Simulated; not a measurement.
# B2Co3Hf, PBEsol: a self-consistent calculation at fixed positions

Program: an electronic-structure code (development build), plane waves with its own PAW datasets. The cell is disordered. It was generated, and needn't be a real material.

## Input

Lengths are in Å, energies in eV and positions fractional. Keys for the starting density, mixing and convergence are left out.

```yaml
crystal:
  lattice:
    - [4.195015, 0.495414, 0.86735]
    - [-0.650239, 4.236469, -0.393098]
    - [-0.228531, -0.282713, 3.752703]
  atoms:
    - { symbol: B, position: [0.151312, 0.060593, 0.588466] }
    - { symbol: B, position: [0.482121, 0.835818, 0.754153] }
    - { symbol: Co, position: [0.663813, 0.551016, 0.052964] }
    - { symbol: Co, position: [0.596675, 0.231533, 0.52344] }
    - { symbol: Co, position: [0.995311, 0.9832, 0.092599] }
    - { symbol: Hf, position: [0.121235, 0.535946, 0.422129] }
kpoints:
  mp_grid: { grid: [4, 4, 5], shift: [0.5, 0.5, 0.5] }
magnetization:
  spin_polarized: false
scf:
  occupations: { method: gaussian, width: 0.1048 }
  lower_state_search: "off"
hamiltonian:
  pseudopotentials: { kind: paw }
  xc: pbesol
basis:
  ecutwfc: 420
```

## Result

- Free energy: -31180.4564 eV per cell, -5196.7427 eV per atom (its zero depends on the PAW datasets)
- Energy extrapolated to zero smearing: -31180.4390 eV per cell
- Valence electrons: 83
- k-points at the start of the run: 40
- Spin: not polarised

Electrons near each atom are the smooth valence density's integral over a sphere (radii in Å: B 1.15, Co 1.39, Hf 1.40). The spheres may overlap, only waves up to 11 Å⁻¹ are summed, and the values aren't ionic charges.

| Atom | Electrons |
|---|---|
| B 1 | 3.16 |
| B 2 | 2.71 |
| Co 3 | 17.12 |
| Co 4 | 17.24 |
| Co 5 | 17.24 |
| Hf 6 | 24.52 |

Long-wave Fourier components of the smooth valence density, as its integral over the cell times exp(-iG·r), in electrons:

| h k l | d, Å | Re | Im |
|---|---|---|---|
| 1 0 0 | 4.272 | 9.43 | 4.79 |
| 0 1 0 | 4.250 | -15.1 | -2.65 |
| 0 0 1 | 3.695 | -7.90 | -16.6 |
| 1 -1 0 | 3.063 | -0.82 | -9.50 |
| 0 1 -1 | 3.022 | 6.82 | 7.78 |
| 1 0 1 | 2.987 | 0.53 | 1.84 |
| 1 1 0 | 2.965 | 11.4 | 12.4 |
| 1 0 -1 | 2.635 | 4.94 | 25.7 |
| 1 -1 1 | 2.628 | 38.5 | -10.1 |
| 0 1 1 | 2.601 | 15.1 | 18.9 |
| 1 1 -1 | 2.332 | 10.3 | -25.6 |
| 1 1 1 | 2.293 | 15.2 | -30.0 |
| 1 -1 -1 | 2.157 | 30.6 | -1.21 |
| 2 0 0 | 2.136 | 9.86 | -31.2 |

This state isn't known to be the ground state.
